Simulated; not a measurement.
# Lu6Yb2B2, PBE +U: a self-consistent calculation at fixed positions

Program: an electronic-structure code (development build), plane waves with its own PAW datasets. The cell is a known structure type with other elements put in, at an estimated volume. It was generated, and needn't be a real material.

## Input

Lengths are in Å, energies in eV and positions fractional. Keys for the starting density, mixing and convergence are left out.

```yaml
crystal:
  lattice:
    - [4.59812266, 0.0, 0.0]
    - [0.0, 4.59812266, 0.0]
    - [0.0, 0.0, 9.19624532]
  atoms:
    - { symbol: Lu, position: [0.0, 0.5, 0.25] }
    - { symbol: Lu, position: [0.0, 0.5, 0.75] }
    - { symbol: Lu, position: [0.5, 0.0, 0.25] }
    - { symbol: Lu, position: [0.5, 0.0, 0.75] }
    - { symbol: Lu, position: [0.5, 0.5, 0.0] }
    - { symbol: Lu, position: [0.5, 0.5, 0.5] }
    - { symbol: Yb, position: [0.0, 0.0, 0.0] }
    - { symbol: Yb, position: [0.0, 0.0, 0.5] }
    - { symbol: B, position: [0.5, 0.5, 0.25] }
    - { symbol: B, position: [0.5, 0.5, 0.75] }
kpoints:
  mp_grid: { grid: [4, 4, 2], shift: [0.0, 0.0, 0.0] }
magnetization:
  spin_polarized: true
scf:
  occupations: { method: cold, width: 0.0339 }
hamiltonian:
  pseudopotentials: { kind: paw }
  xc: pbe
  hubbard:
    projectors: all-electron-ortho-atomic
    sites: [{ species: Yb, l: f, u_eff: 3.2 }]
basis:
  ecutwfc: 420
```

## Result

- Free energy: -116291.6331 eV per cell, -11629.1633 eV per atom (its zero depends on the PAW datasets)
- Energy extrapolated to zero smearing: -116291.6308 eV per cell
- Valence electrons: 204
- k-points at the start of the run: 12
- Spin: collinear, with every site's spin moment under 0.01 μB

Electrons near each atom are the smooth valence density's integral over a sphere (radii in Å: Lu 1.40, Yb 1.40, B 1.15). The spheres may overlap, only waves up to 11 Å⁻¹ are summed, and the values aren't ionic charges.

| Atom | Electrons |
|---|---|
| Lu 1 | 23.27 |
| Lu 2 | 23.27 |
| Lu 3 | 23.27 |
| Lu 4 | 23.27 |
| Lu 5 | 23.27 |
| Lu 6 | 23.27 |
| Yb 7 | 22.32 |
| Yb 8 | 22.32 |
| B 9 | 3.21 |
| B 10 | 3.21 |

Long-wave Fourier components of the smooth valence density, as its integral over the cell times exp(-iG·r), in electrons:

| h k l | d, Å | Re | Im |
|---|---|---|---|
| 0 0 2 | 4.598 | -6.45 | 0.00 |
| 0 1 0 | 4.598 | -6.45 | 0.00 |
| 1 0 0 | 4.598 | -6.45 | 0.00 |
| 0 1 2 | 3.251 | 1.94 | 0.00 |
| 0 1 -2 | 3.251 | 1.94 | 0.00 |
| 1 0 2 | 3.251 | 1.94 | 0.00 |
| 1 0 -2 | 3.251 | 1.94 | 0.00 |
| 1 1 0 | 3.251 | 1.94 | 0.00 |
| 1 -1 0 | 3.251 | 1.94 | 0.00 |
| 1 1 2 | 2.655 | 123 | 0.00 |
| 1 1 -2 | 2.655 | 123 | 0.00 |
| 1 -1 2 | 2.655 | 123 | 0.00 |
| 1 -1 -2 | 2.655 | 123 | 0.00 |
| 0 0 4 | 2.299 | 115 | 0.00 |

This state isn't known to be the ground state.
